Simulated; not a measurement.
# Ga6Tl2H6, RPBE: a self-consistent calculation at fixed positions

Program: an electronic-structure code (development build), plane waves with its own PAW datasets. The cell is a known structure type with other elements put in, at an estimated volume, with no exact symmetry. It was generated, and needn't be a real material.

## Input

Lengths are in Å, energies in eV and positions fractional. Keys for the starting density, mixing and convergence are left out.

```yaml
crystal:
  lattice:
    - [-0.04286501, 4.90958632, 4.95907871]
    - [4.87147327, 0.01233379, 4.90387991]
    - [4.87705797, 4.85997221, 0.0067491]
  atoms:
    - { symbol: Ga, position: [0.865166, 0.130449, 0.142745] }
    - { symbol: Ga, position: [0.17284, 0.876091, 0.110498] }
    - { symbol: Ga, position: [0.147774, 0.857388, 0.863735] }
    - { symbol: Ga, position: [0.849309, 0.139093, 0.867737] }
    - { symbol: Ga, position: [0.149376, 0.165149, 0.858156] }
    - { symbol: Ga, position: [0.879807, 0.874741, 0.141269] }
    - { symbol: Tl, position: [0.251561, 0.236445, 0.261633] }
    - { symbol: Tl, position: [0.758084, 0.76387, 0.710798] }
    - { symbol: H, position: [0.742793, 0.251085, 0.260089] }
    - { symbol: H, position: [0.275813, 0.715498, 0.266361] }
    - { symbol: H, position: [0.266537, 0.746015, 0.721989] }
    - { symbol: H, position: [0.761945, 0.263559, 0.715007] }
    - { symbol: H, position: [0.270402, 0.266387, 0.73693] }
    - { symbol: H, position: [0.726865, 0.739792, 0.267565] }
kpoints:
  mp_grid: { grid: [3, 3, 3], shift: [0.0, 0.0, 0.0] }
magnetization:
  spin_polarized: false
scf:
  occupations: { method: fermi_dirac }
  lower_state_search: "off"
hamiltonian:
  pseudopotentials: { kind: paw }
  xc: rpbe
basis:
  ecutwfc: 420
```

## Result

- Free energy: -45706.8522 eV per cell, -3264.7752 eV per atom (its zero depends on the PAW datasets)
- Energy extrapolated to zero smearing: -45706.8522 eV per cell
- Valence electrons: 110
- k-points at the start of the run: 14
- Spin: not polarised

Electrons near each atom are the smooth valence density's integral over a sphere (radii in Å: Ga 1.40, Tl 1.40, H 0.66). The spheres may overlap, only waves up to 11 Å⁻¹ are summed, and the values aren't ionic charges.

| Atom | Electrons |
|---|---|
| Ga 1 | 15.48 |
| Ga 2 | 14.94 |
| Ga 3 | 14.66 |
| Ga 4 | 14.60 |
| Ga 5 | 14.42 |
| Ga 6 | 15.47 |
| Tl 7 | 11.12 |
| Tl 8 | 11.14 |
| H 9 | 1.01 |
| H 10 | 0.87 |
| H 11 | 0.91 |
| H 12 | 0.97 |
| H 13 | 1.10 |
| H 14 | 0.76 |

Long-wave Fourier components of the smooth valence density, as its integral over the cell times exp(-iG·r), in electrons:

| h k l | d, Å | Re | Im |
|---|---|---|---|
| 1 0 0 | 5.716 | 42.0 | -2.84 |
| 1 1 1 | 5.649 | 43.9 | -4.12 |
| 0 0 1 | 5.639 | 41.9 | 0.54 |
| 0 1 0 | 5.631 | 46.0 | -1.93 |
| 1 1 0 | 4.928 | 22.3 | -1.24 |
| 0 1 1 | 4.895 | 23.0 | -3.97 |
| 1 0 1 | 4.878 | 22.3 | -4.29 |
| 1 0 -1 | 3.490 | 25.9 | -4.25 |
| 2 1 1 | 3.489 | 23.8 | 1.14 |
| 1 -1 0 | 3.469 | 25.3 | 0.97 |
| 1 2 1 | 3.456 | 27.2 | 0.42 |
| 0 1 -1 | 3.445 | 28.5 | 0.36 |
| 1 1 2 | 3.442 | 27.1 | -2.22 |
| 2 1 0 | 2.987 | 1.20 | 3.20 |

This state isn't known to be the ground state.
